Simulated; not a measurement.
# Bi8Sr2, a composed functional: a self-consistent calculation at fixed positions

Program: an electronic-structure code (development build), plane waves with its own PAW datasets. The cell is a known structure type with other elements put in, at an estimated volume. It was generated, and needn't be a real material.

## Input

Lengths are in Å, energies in eV and positions fractional. Keys for the starting density, mixing and convergence are left out.

```yaml
crystal:
  lattice:
    - [0.0, 5.509357, 0.0]
    - [6.387601, -2.754679, 0.0]
    - [-1.701291, 2.754679, -9.608356]
  atoms:
    - { symbol: Bi, position: [0.40451, 0.25814, 0.44912] }
    - { symbol: Bi, position: [0.59549, 0.74186, 0.55088] }
    - { symbol: Bi, position: [0.15147, 0.26137, 0.95843] }
    - { symbol: Bi, position: [0.84853, 0.73863, 0.04157] }
    - { symbol: Bi, position: [0.12513, 0.92911, 0.67885] }
    - { symbol: Bi, position: [0.87487, 0.07089, 0.32115] }
    - { symbol: Bi, position: [0.55169, 0.21847, 0.11509] }
    - { symbol: Bi, position: [0.44831, 0.78153, 0.88491] }
    - { symbol: Sr, position: [0.18161, 0.65051, 0.28729] }
    - { symbol: Sr, position: [0.81839, 0.34949, 0.71271] }
kpoints:
  mp_grid: { grid: [2, 2, 1], shift: [0, 0, 0] }
magnetization:
  spin_polarized: false
scf:
  occupations: { method: fermi_dirac }
hamiltonian:
  pseudopotentials: { kind: paw }
  xc: { preset: r2scan0, exx: 0.128 }
basis:
  ecutwfc: 500
```

## Result

The hybrid ran on the mesh above. Its free energy and density were then corrected to a 4×3×2 mesh, by adding the change that an r2SCAN run showed between the two meshes.

- Free energy: -106390.2259 eV per cell, -10639.0226 eV per atom (its zero depends on the PAW datasets)
- Valence electrons: 140
- k-points at the start of the run: 4
- Spin: not polarised

Electrons near each atom are the smooth valence density's integral over a sphere (radii in Å: Bi 1.40, Sr 1.40). The spheres may overlap, only waves up to 11 Å⁻¹ are summed, and the values aren't ionic charges.

| Atom | Electrons |
|---|---|
| Bi 1 | 12.86 |
| Bi 2 | 12.86 |
| Bi 3 | 12.83 |
| Bi 4 | 12.83 |
| Bi 5 | 12.84 |
| Bi 6 | 12.84 |
| Bi 7 | 12.78 |
| Bi 8 | 12.78 |
| Sr 9 | 7.94 |
| Sr 10 | 7.94 |

Long-wave Fourier components of the smooth valence density, as its integral over the cell times exp(-iG·r), in electrons:

| h k l | d, Å | Re | Im |
|---|---|---|---|
| 0 0 1 | 9.608 | 5.15 | 0.00 |
| 0 1 0 | 6.290 | 15.6 | 0.00 |
| 0 1 -1 | 5.741 | 10.5 | 0.00 |
| 1 0 0 | 4.967 | -5.38 | 0.00 |
| 1 -1 1 | 4.967 | -5.40 | 0.00 |
| 0 1 1 | 4.886 | -18.4 | 0.00 |
| 0 0 2 | 4.804 | 14.4 | 0.00 |
| 1 0 1 | 4.799 | 14.2 | 0.00 |
| 1 -1 0 | 4.799 | 14.2 | 0.00 |
| 0 1 -2 | 4.186 | -12.0 | 0.00 |
| 1 0 -1 | 4.106 | -1.85 | 0.00 |
| 1 -1 2 | 4.106 | -1.83 | 0.00 |
| 1 -1 -1 | 3.836 | -3.80 | 0.00 |
| 1 0 2 | 3.836 | -3.78 | 0.00 |

This state isn't known to be the ground state.
